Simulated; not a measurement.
# O6ZnV2, a composed functional +U: a self-consistent calculation at fixed positions

Program: an electronic-structure code (development build), plane waves with its own PAW datasets. The cell matches entry 1534159 of the Crystallography Open Database, at 1.034 times its volume per atom.

## Input

Lengths are in Å, energies in eV and positions fractional. Keys for the starting density, mixing and convergence are left out.

```yaml
crystal:
  lattice:
    - [4.67277435, 1.78275291, 0.0]
    - [4.67277435, -1.78275291, 0.0]
    - [2.44177487, 0.0, -6.18296729]
  atoms:
    - { symbol: O, position: [0.995, 0.945, 0.716] }
    - { symbol: O, position: [0.055, 0.005, 0.284] }
    - { symbol: O, position: [0.703, 0.681, 0.432] }
    - { symbol: O, position: [0.319, 0.297, 0.568] }
    - { symbol: O, position: [0.703, 0.601, 0.891] }
    - { symbol: O, position: [0.399, 0.297, 0.109] }
    - { symbol: Zn, position: [0.0, 0.0, 0.0] }
    - { symbol: V, position: [0.826, 0.792, 0.653] }
    - { symbol: V, position: [0.208, 0.174, 0.347] }
kpoints:
  mp_grid: { grid: [6, 6, 3], shift: [0.0, 0.0, 0.5] }
magnetization:
  spin_polarized: false
scf:
  occupations: { method: fermi_dirac, width: 0.1187 }
  lower_state_search: "off"
hamiltonian:
  pseudopotentials: { kind: paw }
  xc: { exchange: r2scan, correlation: pbesol }
  hubbard:
    projectors: all-electron-ortho-atomic
    sites: [{ species: V, l: d, u_eff: 1.37 }]
basis:
  ecutwfc: 500
```

## Result

- Free energy: -12593.8017 eV per cell, -1399.3113 eV per atom (its zero depends on the PAW datasets)
- Energy extrapolated to zero smearing: -12593.8017 eV per cell
- Valence electrons: 74
- k-points at the start of the run: 34
- Spin: not polarised

Electrons near each atom are the smooth valence density's integral over a sphere (radii in Å: O 0.95, Zn 1.40, V 1.40). The spheres may overlap, only waves up to 11 Å⁻¹ are summed, and the values aren't ionic charges.

| Atom | Electrons |
|---|---|
| O 1 | 5.74 |
| O 2 | 5.74 |
| O 3 | 5.81 |
| O 4 | 5.81 |
| O 5 | 5.71 |
| O 6 | 5.71 |
| Zn 7 | 11.32 |
| V 8 | 13.92 |
| V 9 | 13.92 |

Eigenvalues of the Hubbard occupation matrices (for one spin):

- V 8 3d: 0.25 0.29 0.30 0.35 0.36
- V 9 3d: 0.25 0.29 0.30 0.35 0.36

Long-wave Fourier components of the smooth valence density, as the integral over the cell of the density times exp(-iG·r), in electrons:

| h k l | d, Å | Re | Im |
|---|---|---|---|
| 0 0 1 | 6.183 | -6.07 | 0.00 |
| 1 1 1 | 4.395 | 9.02 | 0.00 |
| 1 1 0 | 4.346 | -6.45 | 0.00 |
| 0 1 0 | 3.299 | 15.5 | 0.15 |
| 1 0 0 | 3.299 | 15.5 | -0.15 |
| 1 1 2 | 3.117 | 24.8 | 0.00 |
| 0 1 1 | 3.095 | -12.8 | -4.63 |
| 1 0 1 | 3.095 | -12.8 | 4.63 |
| 0 0 2 | 3.091 | 2.20 | 0.00 |
| 1 1 -1 | 3.065 | 26.8 | 0.00 |
| 0 1 -1 | 2.755 | 16.4 | 1.07 |
| 1 0 -1 | 2.755 | 16.4 | -1.07 |
| 0 1 2 | 2.431 | -2.25 | -2.57 |
| 1 0 2 | 2.431 | -2.25 | 2.57 |

This state isn't known to be the ground state.
